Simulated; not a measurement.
# Re2CuS4, r2SCAN: a self-consistent calculation at fixed positions

Program: an electronic-structure code (development build), plane waves with its own PAW datasets. The cell is a known structure type with other elements put in, then strained and with its atoms displaced. It was generated, and needn't be a real material.

## Input

Lengths are in Å, energies in eV and positions fractional. Keys for the starting density, mixing and convergence are left out.

```yaml
crystal:
  lattice:
    - [0.001854, 5.412821, -0.046438]
    - [5.407805, 0.001854, 0.010427]
    - [2.695083, 2.750746, -5.062475]
  atoms:
    - { symbol: Re, position: [0.496011, 0.505557, 0.000936], spin: 2.0 }
    - { symbol: Cu, position: [0.994122, 0.00053, 0.004272], spin: 1.0 }
    - { symbol: Re, position: [0.757769, 0.250316, 0.500124], spin: 2.0 }
    - { symbol: S, position: [0.381997, 0.418651, 0.736114], spin: 0.0 }
    - { symbol: S, position: [0.584737, 0.122627, 0.270137], spin: 0.0 }
    - { symbol: S, position: [0.872951, 0.856357, 0.728025], spin: 0.0 }
    - { symbol: S, position: [0.142887, 0.604182, 0.274826], spin: 0.0 }
kpoints:
  mp_grid: { grid: [4, 4, 4], shift: [0.5, 0.0, 0.5] }
magnetization:
  spin_polarized: true
scf:
  occupations: { method: cold, width: 0.028 }
hamiltonian:
  pseudopotentials: { kind: paw }
  xc: r2scan
basis:
  ecutwfc: 500
```

## Result

- Free energy: -32016.1225 eV per cell, -4573.7318 eV per atom (its zero depends on the PAW datasets)
- Energy extrapolated to zero smearing: -32016.1228 eV per cell
- Valence electrons: 73
- k-points at the start of the run: 32
- Spin: collinear
- Total spin moment of the cell: about -0.1 μB

Electrons near each atom are the smooth valence density's integral over a sphere (radii in Å: Re 1.40, Cu 1.40, S 1.32). The spheres may overlap, only waves up to 11 Å⁻¹ are summed, and the values aren't ionic charges. The spin moments are the program's own, from other spheres that don't overlap.

| Atom | Electrons | Spin moment, μB |
|---|---|---|
| Re 1 | 14.02 | 0.22 |
| Cu 2 | 18.28 | 0.01 |
| Re 3 | 13.76 | -0.32 |
| S 4 | 5.52 | 0.00 |
| S 5 | 5.51 | 0.00 |
| S 6 | 5.62 | 0.00 |
| S 7 | 5.65 | 0.00 |

Long-wave Fourier components of the smooth valence density, as its integral over the cell times exp(-iG·r), in electrons:

| h k l | d, Å | Re | Im |
|---|---|---|---|
| 0 0 1 | 5.044 | 14.8 | -0.49 |
| 1 0 1 | 4.804 | 3.32 | -10.7 |
| 0 1 0 | 4.774 | 3.88 | -10.3 |
| 0 1 1 | 4.758 | 3.81 | 10.3 |
| 1 0 0 | 4.735 | 4.68 | 10.8 |
| 1 1 1 | 3.827 | 16.1 | 0.36 |
| 1 -1 0 | 3.824 | 16.0 | 2.21 |
| 1 -1 1 | 3.069 | 31.3 | 10.7 |
| 1 1 2 | 3.063 | 31.4 | -11.4 |
| 1 1 0 | 3.035 | 30.9 | 10.3 |
| 1 -1 -1 | 3.026 | 31.5 | -9.15 |
| 1 0 2 | 2.878 | 7.98 | 7.80 |
| 0 1 -1 | 2.861 | 7.41 | 8.59 |
| 0 1 2 | 2.851 | 7.45 | -8.82 |

This state isn't known to be the ground state.
